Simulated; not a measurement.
# Cs2Pr2Ni2Te6, a composed functional: a self-consistent calculation at fixed positions

Program: an electronic-structure code (development build), plane waves with its own PAW datasets. The cell is a known structure type with other elements put in, at an estimated volume. It was generated, and needn't be a real material.

## Input

Lengths are in Å, energies in eV and positions fractional. Keys for the starting density, mixing and convergence are left out.

```yaml
crystal:
  lattice:
    - [4.323682, 0.0, 0.0]
    - [2.161841, -8.23993, 0.0]
    - [0.0, 0.0, -11.460056]
  atoms:
    - { symbol: Cs, position: [0.74425, 0.5115, 0.75] }
    - { symbol: Cs, position: [0.25575, 0.4885, 0.25] }
    - { symbol: Pr, position: [0.0, 0.0, 0.0] }
    - { symbol: Pr, position: [0.0, 0.0, 0.5] }
    - { symbol: Ni, position: [0.46051, 0.07898, 0.75] }
    - { symbol: Ni, position: [0.53949, 0.92102, 0.25] }
    - { symbol: Te, position: [0.37729, 0.24542, 0.94335] }
    - { symbol: Te, position: [0.62271, 0.75458, 0.44335] }
    - { symbol: Te, position: [0.62271, 0.75458, 0.05665] }
    - { symbol: Te, position: [0.37729, 0.24542, 0.55665] }
    - { symbol: Te, position: [0.05894, 0.88212, 0.75] }
    - { symbol: Te, position: [0.94106, 0.11788, 0.25] }
kpoints:
  mp_grid: { grid: [4, 3, 2], shift: [0.0, 0.5, 0.0] }
magnetization:
  spin_polarized: false
scf:
  occupations: { method: fermi_dirac, width: 0.0109 }
  lower_state_search: "off"
hamiltonian:
  pseudopotentials: { kind: paw }
  xc:
    exchange: { pbe: { weight: 1.0, kappa: 1.143, mu: 0.133 } }
    correlation: { pbe: { weight: 1.0, beta: 0.0396 } }
basis:
  ecutwfc: 420
```

## Result

- Free energy: -78053.6975 eV per cell, -6504.4748 eV per atom (its zero depends on the PAW datasets)
- Energy extrapolated to zero smearing: -78053.6885 eV per cell
- Valence electrons: 176
- k-points at the start of the run: 14
- Spin: not polarised

Electrons near each atom are the smooth valence density's integral over a sphere (radii in Å: Cs 1.40, Pr 1.40, Ni 1.38, Te 1.40). The spheres may overlap, only waves up to 11 Å⁻¹ are summed, and the values aren't ionic charges.

| Atom | Electrons |
|---|---|
| Cs 1 | 6.69 |
| Cs 2 | 6.69 |
| Pr 3 | 10.48 |
| Pr 4 | 10.48 |
| Ni 5 | 17.39 |
| Ni 6 | 17.39 |
| Te 7 | 14.20 |
| Te 8 | 14.20 |
| Te 9 | 14.20 |
| Te 10 | 14.20 |
| Te 11 | 14.20 |
| Te 12 | 14.20 |

Long-wave Fourier components of the smooth valence density, as its integral over the cell times exp(-iG·r), in electrons:

| h k l | d, Å | Re | Im |
|---|---|---|---|
| 0 1 0 | 8.240 | 61.5 | 0.00 |
| 0 1 1 | 6.690 | 15.8 | 0.00 |
| 0 1 -1 | 6.690 | -15.8 | 0.00 |
| 0 0 2 | 5.730 | -11.8 | 0.00 |
| 0 1 2 | 4.704 | -16.9 | 0.00 |
| 0 1 -2 | 4.704 | -16.9 | 0.00 |
| 1 0 0 | 4.182 | -26.2 | 0.00 |
| 1 1 0 | 4.182 | -26.2 | 0.00 |
| 0 2 0 | 4.120 | -2.93 | 0.00 |
| 1 0 1 | 3.929 | 17.7 | 0.00 |
| 1 0 -1 | 3.929 | -17.7 | 0.00 |
| 1 1 1 | 3.929 | -17.7 | 0.00 |
| 1 1 -1 | 3.929 | 17.7 | 0.00 |
| 0 2 1 | 3.877 | 4.69 | 0.00 |

This state isn't known to be the ground state.
